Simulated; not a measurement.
# Mg2Te2Eu, r2SCAN: a self-consistent calculation at fixed positions

Program: an electronic-structure code (development build), plane waves with its own PAW datasets. The cell is a known structure type with other elements put in, at an estimated volume. It was generated, and needn't be a real material.

## Input

Lengths are in Å, energies in eV and positions fractional. Keys for the starting density, mixing and convergence are left out.

```yaml
crystal:
  lattice:
    - [4.805894, 0.0, 0.0]
    - [-2.402947, 4.162027, 0.0]
    - [0.0, 0.0, 7.906438]
  atoms:
    - { symbol: Mg, position: [0.3333, 0.6667, 0.6308] }
    - { symbol: Mg, position: [0.6667, 0.3333, 0.3692] }
    - { symbol: Te, position: [0.6667, 0.3333, 0.7471] }
    - { symbol: Te, position: [0.3333, 0.6667, 0.2529] }
    - { symbol: Eu, position: [0.0, 0.0, 0.0] }
kpoints:
  mp_grid: { grid: [4, 4, 3], shift: [0.0, 0.0, 0.0] }
magnetization:
  spin_polarized: false
scf:
  occupations: { method: fermi_dirac, width: 0.012 }
  lower_state_search: standard
hamiltonian:
  pseudopotentials: { kind: paw }
  xc: r2scan
basis:
  ecutwfc: 500
```

## Result

- Free energy: -26618.4427 eV per cell, -5323.6885 eV per atom (its zero depends on the PAW datasets)
- Energy extrapolated to zero smearing: -26618.4401 eV per cell
- Valence electrons: 69
- k-points at the start of the run: 26 (the crystal's symmetry wasn't imposed)
- Spin: not polarised

Electrons near each atom are the smooth valence density's integral over a sphere (radii in Å: Mg 1.40, Te 1.40, Eu 1.40). The spheres may overlap, only waves up to 11 Å⁻¹ are summed, and the values aren't ionic charges.

| Atom | Electrons |
|---|---|
| Mg 1 | 8.79 |
| Mg 2 | 8.79 |
| Te 3 | 14.17 |
| Te 4 | 14.17 |
| Eu 5 | 14.71 |

Long-wave Fourier components of the smooth valence density, as its integral over the cell times exp(-iG·r), in electrons:

| h k l | d, Å | Re | Im |
|---|---|---|---|
| 0 0 1 | 7.906 | 2.17 | 0.00 |
| 0 1 0 | 4.162 | -7.68 | 0.00 |
| 1 0 0 | 4.162 | -7.67 | 0.00 |
| 1 -1 0 | 4.162 | -7.68 | 0.00 |
| 0 0 2 | 3.953 | -12.5 | 0.00 |
| 0 1 1 | 3.683 | 26.0 | 0.00 |
| 0 1 -1 | 3.683 | 7.30 | 0.00 |
| 1 0 1 | 3.683 | 7.33 | 0.00 |
| 1 0 -1 | 3.683 | 26.0 | 0.00 |
| 1 -1 1 | 3.683 | 26.0 | 0.00 |
| 1 -1 -1 | 3.683 | 7.35 | 0.00 |
| 0 1 2 | 2.866 | 30.0 | 0.00 |
| 0 1 -2 | 2.866 | 7.56 | 0.00 |
| 1 0 2 | 2.866 | 7.57 | 0.00 |

This state isn't known to be the ground state.
